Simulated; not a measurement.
# As2Cu2Cs2, r2SCAN: a self-consistent calculation at fixed positions

Program: an electronic-structure code (development build), plane waves with its own PAW datasets. The cell is a known structure type with other elements put in, at an estimated volume. It was generated, and needn't be a real material.

## Input

Lengths are in Å, energies in eV and positions fractional. Keys for the starting density, mixing and convergence are left out.

```yaml
crystal:
  lattice:
    - [6.395407, 0.0, 0.0]
    - [3.197703, -5.549769, 0.0]
    - [0.0, 0.0, -5.513992]
  atoms:
    - { symbol: As, position: [0.8739, 0.2522, 0.75] }
    - { symbol: As, position: [0.1261, 0.7478, 0.25] }
    - { symbol: Cu, position: [0.0, 0.0, 0.0] }
    - { symbol: Cu, position: [0.0, 0.0, 0.5] }
    - { symbol: Cs, position: [0.3285, 0.343, 0.75] }
    - { symbol: Cs, position: [0.6715, 0.657, 0.25] }
kpoints:
  mp_grid: { grid: [3, 3, 3], shift: [0.0, 0.0, 0.5] }
magnetization:
  spin_polarized: false
scf:
  occupations: { method: methfessel_paxton, width: 0.0163 }
  lower_state_search: "off"
hamiltonian:
  pseudopotentials: { kind: paw }
  xc: r2scan
basis:
  ecutwfc: 500
```

## Result

- Free energy: -34360.9975 eV per cell, -5726.8329 eV per atom (its zero depends on the PAW datasets)
- Energy extrapolated to zero smearing: -34360.9972 eV per cell
- Valence electrons: 86
- k-points at the start of the run: 8
- Spin: not polarised

Electrons near each atom are the smooth valence density's integral over a sphere (radii in Å: As 1.40, Cu 1.40, Cs 1.40). The spheres may overlap, only waves up to 11 Å⁻¹ are summed, and the values aren't ionic charges.

| Atom | Electrons |
|---|---|
| As 1 | 15.06 |
| As 2 | 15.06 |
| Cu 3 | 19.54 |
| Cu 4 | 19.54 |
| Cs 5 | 6.69 |
| Cs 6 | 6.69 |

Long-wave Fourier components of the smooth valence density, as its integral over the cell times exp(-iG·r), in electrons:

| h k l | d, Å | Re | Im |
|---|---|---|---|
| 0 1 0 | 5.550 | 27.5 | 0.00 |
| 1 0 0 | 5.541 | 47.7 | 0.00 |
| 1 1 0 | 5.541 | 47.7 | 0.00 |
| 0 1 1 | 3.912 | 31.0 | 0.00 |
| 0 1 -1 | 3.912 | -31.0 | 0.00 |
| 1 1 1 | 3.909 | 8.76 | 0.00 |
| 1 1 -1 | 3.909 | -8.76 | 0.00 |
| 1 0 1 | 3.909 | -8.76 | 0.00 |
| 1 0 -1 | 3.909 | 8.76 | 0.00 |
| 1 2 0 | 3.203 | 21.5 | 0.00 |
| 1 -1 0 | 3.203 | 21.5 | 0.00 |
| 2 1 0 | 3.198 | 57.9 | 0.00 |
| 0 2 0 | 2.775 | 7.02 | 0.00 |
| 2 0 0 | 2.771 | 24.8 | 0.00 |

This state isn't known to be the ground state.
